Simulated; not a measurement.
# Sr2Ni2O4N, r2SCAN: a self-consistent calculation at fixed positions

Program: an electronic-structure code (development build), plane waves with its own PAW datasets. The cell is a crystal's, with a point defect. It was generated, and needn't be a real material.

## Input

Lengths are in Å, energies in eV and positions fractional. Keys for the starting density, mixing and convergence are left out.

```yaml
crystal:
  lattice:
    - [3.75006, -0.002528, 0.001155]
    - [1.880805, -8.561817, -0.007162]
    - [-0.001263, -0.003704, -4.113188]
  atoms:
    - { symbol: Sr, position: [0.317579, 0.351669, 0.764879] }
    - { symbol: Sr, position: [0.662616, 0.667225, 0.27799] }
    - { symbol: Ni, position: [0.036808, 0.87622, 0.733132] }
    - { symbol: Ni, position: [0.945492, 0.125679, 0.271467] }
    - { symbol: O, position: [0.959694, 0.094244, 0.743196] }
    - { symbol: O, position: [0.053925, 0.888326, 0.272436] }
    - { symbol: O, position: [0.167242, 0.622221, 0.740988] }
    - { symbol: O, position: [0.864285, 0.37611, 0.244138] }
    - { symbol: "N", position: [0.59101, 0.031157, 0.82874] }
kpoints:
  mp_grid: { grid: [5, 2, 5], shift: [0.5, 0.0, 0.5] }
magnetization:
  spin_polarized: false
scf:
  occupations: { method: fermi_dirac }
  lower_state_search: "off"
hamiltonian:
  pseudopotentials: { kind: paw }
  xc: r2scan
basis:
  ecutwfc: 500
```

## Result

- Free energy: -21459.4628 eV per cell, -2384.3848 eV per atom (its zero depends on the PAW datasets)
- Energy extrapolated to zero smearing: -21459.3802 eV per cell
- Valence electrons: 85
- k-points at the start of the run: 26
- Spin: not polarised

Electrons near each atom are the smooth valence density's integral over a sphere (radii in Å: Sr 1.40, Ni 1.38, O 0.95, N 1.02). The spheres may overlap, only waves up to 11 Å⁻¹ are summed, and the values aren't ionic charges.

| Atom | Electrons |
|---|---|
| Sr 1 | 8.03 |
| Sr 2 | 8.02 |
| Ni 3 | 18.01 |
| Ni 4 | 17.48 |
| O 5 | 5.65 |
| O 6 | 5.63 |
| O 7 | 5.60 |
| O 8 | 5.58 |
| N 9 | 4.56 |

Long-wave Fourier components of the smooth valence density, as its integral over the cell times exp(-iG·r), in electrons:

| h k l | d, Å | Re | Im |
|---|---|---|---|
| 0 1 0 | 8.560 | 20.3 | 0.00 |
| 0 2 0 | 4.280 | 1.87 | -0.49 |
| 0 0 1 | 4.113 | -3.33 | 3.37 |
| 0 1 1 | 3.710 | -12.8 | 0.93 |
| 0 1 -1 | 3.705 | 10.4 | -4.97 |
| 1 1 0 | 3.664 | 28.1 | 3.91 |
| 1 0 0 | 3.662 | 34.7 | 2.21 |
| 1 2 0 | 3.136 | 12.9 | 3.68 |
| 1 -1 0 | 3.132 | 15.7 | 3.53 |
| 0 2 1 | 2.968 | -14.9 | 5.80 |
| 0 2 -1 | 2.963 | 17.9 | -4.00 |
| 0 3 0 | 2.853 | -4.59 | -3.20 |
| 1 0 -1 | 2.736 | -22.3 | 2.03 |
| 1 1 -1 | 2.736 | 22.3 | 3.34 |

This state isn't known to be the ground state.
